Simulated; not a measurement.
# EuS, a composed functional: a self-consistent calculation at fixed positions

Program: an electronic-structure code (development build), plane waves with its own PAW datasets. The cell matches entry 8104348 of the Crystallography Open Database, at 1.043 times its volume per atom.

## Input

Lengths are in Å, energies in eV and positions fractional. Keys for the starting density, mixing and convergence are left out.

```yaml
crystal:
  lattice:
    - [0.0, 3.02654, 3.02654]
    - [3.02654, 0.0, 3.02654]
    - [3.02654, 3.02654, 0.0]
  atoms:
    - { symbol: Eu, position: [0.0, 0.0, 0.0] }
    - { symbol: S, position: [0.5, 0.5, 0.5] }
kpoints:
  mp_grid: { grid: [5, 5, 5], shift: [0.0, 0.0, 0.0] }
magnetization:
  spin_polarized: false
scf:
  occupations: { method: cold, width: 0.0281 }
  lower_state_search: "off"
hamiltonian:
  pseudopotentials: { kind: paw }
  xc: { exchange: { rpbe: 0.5, pbe: 0.5 }, correlation: lyp }
basis:
  ecutwfc: 420
```

## Result

- Free energy: -9666.6505 eV per cell, -4833.3253 eV per atom (its zero depends on the PAW datasets)
- Energy extrapolated to zero smearing: -9666.6493 eV per cell
- Valence electrons: 23
- k-points at the start of the run: 10
- Spin: not polarised

Electrons near each atom are the smooth valence density's integral over a sphere (radii in Å: Eu 1.40, S 1.32). The spheres may overlap, only waves up to 11 Å⁻¹ are summed, and the values aren't ionic charges.

| Atom | Electrons |
|---|---|
| Eu 1 | 14.70 |
| S 2 | 5.35 |

Long-wave Fourier components of the smooth valence density, as its integral over the cell times exp(-iG·r), in electrons:

| h k l | d, Å | Re | Im |
|---|---|---|---|
| 1 1 1 | 3.495 | 7.52 | 0.00 |
| 0 0 1 | 3.495 | 7.52 | 0.00 |
| 0 1 0 | 3.495 | 7.52 | 0.00 |
| 1 0 0 | 3.495 | 7.52 | 0.00 |
| 0 1 1 | 3.026 | 12.5 | 0.00 |
| 1 0 1 | 3.026 | 12.5 | 0.00 |
| 1 1 0 | 3.026 | 12.5 | 0.00 |
| 0 1 -1 | 2.140 | 7.68 | 0.00 |
| 1 0 -1 | 2.140 | 7.68 | 0.00 |
| 1 1 2 | 2.140 | 7.68 | 0.00 |
| 1 2 1 | 2.140 | 7.68 | 0.00 |
| 1 -1 0 | 2.140 | 7.68 | 0.00 |
| 2 1 1 | 2.140 | 7.68 | 0.00 |
| 0 1 2 | 1.825 | 4.69 | 0.00 |

A later search on this cell and these settings reached a state 52 meV per atom lower, so the state above isn't the ground state.
